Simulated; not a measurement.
# F6FeSnBr6Ti2, r2SCAN: a self-consistent calculation at fixed positions

Program: an electronic-structure code (development build), plane waves with its own PAW datasets. The cell is a stack of two films. It was generated, and needn't be a real material.

## Input

Lengths are in Å, energies in eV and positions fractional. Keys for the starting density, mixing and convergence are left out.

```yaml
crystal:
  lattice:
    - [7.558927, -0.011621, 0.00885]
    - [0.009143, -5.704158, -0.067994]
    - [0.010318, 0.100754, 8.927975]
  atoms:
    - { symbol: F, position: [0.230086, 0.531207, 0.053055] }
    - { symbol: F, position: [0.966399, 0.458096, 0.242718] }
    - { symbol: F, position: [0.05371, 0.950002, 0.163717] }
    - { symbol: F, position: [0.423011, 0.756536, 0.242658] }
    - { symbol: F, position: [0.713285, 0.849642, 0.07305] }
    - { symbol: F, position: [0.617347, 0.36718, 0.133544] }
    - { symbol: Fe, position: [0.331009, 0.142623, 0.14547] }
    - { symbol: Sn, position: [0.823435, 0.141137, 0.154933] }
    - { symbol: Br, position: [0.372287, 0.287812, 0.649853] }
    - { symbol: Br, position: [0.525765, 0.77166, 0.842679] }
    - { symbol: Br, position: [0.265009, 0.815095, 0.47037] }
    - { symbol: Br, position: [0.91494, 0.447079, 0.664648] }
    - { symbol: Br, position: [0.764862, 0.976386, 0.454787] }
    - { symbol: Br, position: [0.026876, 0.948229, 0.847379] }
    - { symbol: Ti, position: [0.071101, 0.11411, 0.555345] }
    - { symbol: Ti, position: [0.219476, 0.613597, 0.760526] }
kpoints:
  mp_grid: { grid: [3, 3, 2], shift: [0.5, 0.5, 0.0] }
magnetization:
  spin_polarized: false
scf:
  occupations: { method: fermi_dirac, width: 0.0189 }
  lower_state_search: "off"
hamiltonian:
  pseudopotentials: { kind: paw }
  xc: r2scan
basis:
  ecutwfc: 500
```

## Result

- Free energy: -37148.6519 eV per cell, -2321.7907 eV per atom (its zero depends on the PAW datasets)
- Energy extrapolated to zero smearing: -37148.6430 eV per cell
- Valence electrons: 138
- k-points at the start of the run: 10
- Spin: not polarised

Electrons near each atom are the smooth valence density's integral over a sphere (radii in Å: F 0.96, Fe 1.40, Sn 1.40, Br 1.40, Ti 1.40). The spheres may overlap, only waves up to 11 Å⁻¹ are summed, and the values aren't ionic charges.

| Atom | Electrons |
|---|---|
| F 1 | 6.58 |
| F 2 | 6.60 |
| F 3 | 6.68 |
| F 4 | 6.59 |
| F 5 | 6.68 |
| F 6 | 6.65 |
| Fe 7 | 14.52 |
| Sn 8 | 12.15 |
| Br 9 | 6.17 |
| Br 10 | 6.01 |
| Br 11 | 6.11 |
| Br 12 | 6.17 |
| Br 13 | 6.04 |
| Br 14 | 6.11 |
| Ti 15 | 10.77 |
| Ti 16 | 10.62 |

Long-wave Fourier components of the smooth valence density, as its integral over the cell times exp(-iG·r), in electrons:

| h k l | d, Å | Re | Im |
|---|---|---|---|
| 0 0 1 | 8.926 | 16.1 | -19.8 |
| 1 0 0 | 7.559 | 12.2 | -17.9 |
| 1 0 1 | 5.775 | 1.32 | 8.84 |
| 1 0 -1 | 5.762 | -22.1 | -1.34 |
| 0 1 0 | 5.703 | 15.9 | -4.81 |
| 0 1 -1 | 4.857 | 11.1 | 15.9 |
| 0 1 1 | 4.756 | -13.8 | -13.3 |
| 1 1 0 | 4.560 | 11.0 | -0.84 |
| 1 -1 0 | 4.546 | 0.38 | 14.0 |
| 0 0 2 | 4.463 | -15.6 | -44.9 |
| 1 1 -1 | 4.089 | 4.14 | 10.8 |
| 1 -1 1 | 4.084 | -3.29 | 2.80 |
| 1 1 1 | 4.033 | -7.95 | 12.0 |
| 1 -1 -1 | 4.018 | 6.36 | -2.45 |

This state isn't known to be the ground state.
